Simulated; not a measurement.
# Bi2O2I2, a composed functional: a self-consistent calculation at fixed positions

Program: an electronic-structure code (development build), plane waves with its own PAW datasets. The cell is disordered. It was generated, and needn't be a real material.

## Input

Lengths are in Å, energies in eV and positions fractional. Keys for the starting density, mixing and convergence are left out.

```yaml
crystal:
  lattice:
    - [5.013897, 0.440045, 1.274909]
    - [0.015262, 5.687162, 0.884695]
    - [-1.500745, -1.492843, 4.86401]
  atoms:
    - { symbol: Bi, position: [0.585207, 0.49004, 0.625102] }
    - { symbol: Bi, position: [0.025684, 0.842959, 0.528867] }
    - { symbol: O, position: [0.180858, 0.616249, 0.947064] }
    - { symbol: O, position: [0.554504, 0.650336, 0.15453] }
    - { symbol: I, position: [0.102932, 0.297485, 0.249681] }
    - { symbol: I, position: [0.615266, 0.053005, 0.969125] }
kpoints:
  mp_grid: { grid: [4, 3, 4], shift: [0.0, 0.5, 0.0] }
magnetization:
  spin_polarized: false
scf:
  occupations: { method: fermi_dirac }
  lower_state_search: "off"
hamiltonian:
  pseudopotentials: { kind: paw }
  xc: { exchange: r2scan, correlation: pbesol }
total_charge: 2
basis:
  ecutwfc: 500
```

## Result

- Free energy: -41074.6421 eV per cell, -6845.7737 eV per atom (its zero depends on the PAW datasets)
- Energy extrapolated to zero smearing: -41074.5689 eV per cell
- Valence electrons: 74
- k-points at the start of the run: 26
- Spin: not polarised

Electrons near each atom are the smooth valence density's integral over a sphere (radii in Å: Bi 1.40, O 0.95, I 1.40). The spheres may overlap, only waves up to 11 Å⁻¹ are summed, and the values aren't ionic charges.

| Atom | Electrons |
|---|---|
| Bi 1 | 12.28 |
| Bi 2 | 12.29 |
| O 3 | 5.24 |
| O 4 | 5.24 |
| I 5 | 14.81 |
| I 6 | 14.80 |

Long-wave Fourier components of the smooth valence density, as its integral over the cell times exp(-iG·r), in electrons:

| h k l | d, Å | Re | Im |
|---|---|---|---|
| 0 1 0 | 5.662 | -3.45 | -0.90 |
| 0 0 1 | 5.246 | 2.53 | -3.70 |
| 1 0 0 | 5.144 | -0.74 | 1.67 |
| 0 1 -1 | 4.125 | 17.8 | -7.31 |
| 1 1 0 | 4.047 | 2.43 | 6.30 |
| 1 0 -1 | 3.780 | -3.82 | 13.3 |
| 0 1 1 | 3.620 | -1.85 | -4.41 |
| 1 -1 0 | 3.606 | 4.17 | 6.36 |
| 1 0 1 | 3.575 | -21.0 | -7.90 |
| 1 1 -1 | 3.441 | -2.56 | -6.16 |
| 1 -1 1 | 3.034 | -4.08 | 12.5 |
| 1 1 1 | 3.011 | -24.1 | 19.5 |
| 1 -1 -1 | 2.912 | -32.1 | 20.6 |
| 0 2 0 | 2.831 | 3.17 | -0.94 |

This state isn't known to be the ground state.
